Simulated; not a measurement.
# Na2Ta2H2O10, r2SCAN: a self-consistent calculation at fixed positions

Program: an electronic-structure code (development build), plane waves with its own PAW datasets. The cell is a known structure type with other elements put in, at an estimated volume. It was generated, and needn't be a real material.

## Input

Lengths are in Å, energies in eV and positions fractional. Keys for the starting density, mixing and convergence are left out.

```yaml
crystal:
  lattice:
    - [3.335905, 4.347774, 0.0]
    - [3.335905, -4.347774, 0.0]
    - [3.035421, 0.0, -6.551827]
  atoms:
    - { symbol: Na, position: [0.32594, 0.67406, 0.25] }
    - { symbol: Na, position: [0.67406, 0.32594, 0.75] }
    - { symbol: Ta, position: [0.0, 0.0, 0.0] }
    - { symbol: Ta, position: [0.0, 0.0, 0.5] }
    - { symbol: H, position: [0.31758, 0.68242, 0.75] }
    - { symbol: H, position: [0.68242, 0.31758, 0.25] }
    - { symbol: O, position: [0.06634, 0.93366, 0.25] }
    - { symbol: O, position: [0.93366, 0.06634, 0.75] }
    - { symbol: O, position: [0.63408, 0.75742, 0.58882] }
    - { symbol: O, position: [0.24258, 0.36592, 0.91118] }
    - { symbol: O, position: [0.36592, 0.24258, 0.41118] }
    - { symbol: O, position: [0.75742, 0.63408, 0.08882] }
    - { symbol: O, position: [0.30306, 0.89238, 0.88763] }
    - { symbol: O, position: [0.10762, 0.69694, 0.61237] }
    - { symbol: O, position: [0.69694, 0.10762, 0.11237] }
    - { symbol: O, position: [0.89238, 0.30306, 0.38763] }
kpoints:
  mp_grid: { grid: [4, 4, 3], shift: [0.0, 0.0, 0.0] }
magnetization:
  spin_polarized: false
scf:
  occupations: { method: gaussian, width: 0.1165 }
  lower_state_search: "off"
hamiltonian:
  pseudopotentials: { kind: paw }
  xc: r2scan
basis:
  ecutwfc: 500
```

## Result

- Free energy: -28573.6164 eV per cell, -1785.8510 eV per atom (its zero depends on the PAW datasets)
- Energy extrapolated to zero smearing: -28573.5314 eV per cell
- Valence electrons: 106
- k-points at the start of the run: 17
- Spin: not polarised

Electrons near each atom are the smooth valence density's integral over a sphere (radii in Å: Na 1.40, Ta 1.40, H 0.66, O 0.95). The spheres may overlap, only waves up to 11 Å⁻¹ are summed, and the values aren't ionic charges.

| Atom | Electrons |
|---|---|
| Na 1 | 8.35 |
| Na 2 | 8.35 |
| Ta 3 | 12.38 |
| Ta 4 | 12.38 |
| H 5 | 0.36 |
| H 6 | 0.36 |
| O 7 | 5.85 |
| O 8 | 5.85 |
| O 9 | 5.52 |
| O 10 | 5.52 |
| O 11 | 5.52 |
| O 12 | 5.52 |
| O 13 | 5.53 |
| O 14 | 5.53 |
| O 15 | 5.53 |
| O 16 | 5.53 |

Long-wave Fourier components of the smooth valence density, as its integral over the cell times exp(-iG·r), in electrons:

| h k l | d, Å | Re | Im |
|---|---|---|---|
| 0 1 0 | 4.968 | 19.5 | 0.00 |
| 1 0 0 | 4.968 | 19.5 | 0.00 |
| 0 1 1 | 4.844 | 7.01 | 0.00 |
| 1 0 1 | 4.844 | -7.01 | 0.00 |
| 1 -1 0 | 4.348 | 12.4 | 0.00 |
| 1 -1 1 | 3.623 | 2.98 | 0.00 |
| 1 -1 -1 | 3.623 | -2.98 | 0.00 |
| 0 1 -1 | 3.430 | -2.10 | 0.00 |
| 1 0 -1 | 3.430 | 2.10 | 0.00 |
| 0 1 2 | 3.309 | 27.9 | 0.00 |
| 1 0 2 | 3.309 | 27.9 | 0.00 |
| 0 0 2 | 3.276 | 1.02 | 0.00 |
| 1 1 0 | 3.027 | 28.4 | 0.00 |
| 1 1 2 | 2.917 | -8.94 | 0.00 |

This state isn't known to be the ground state.
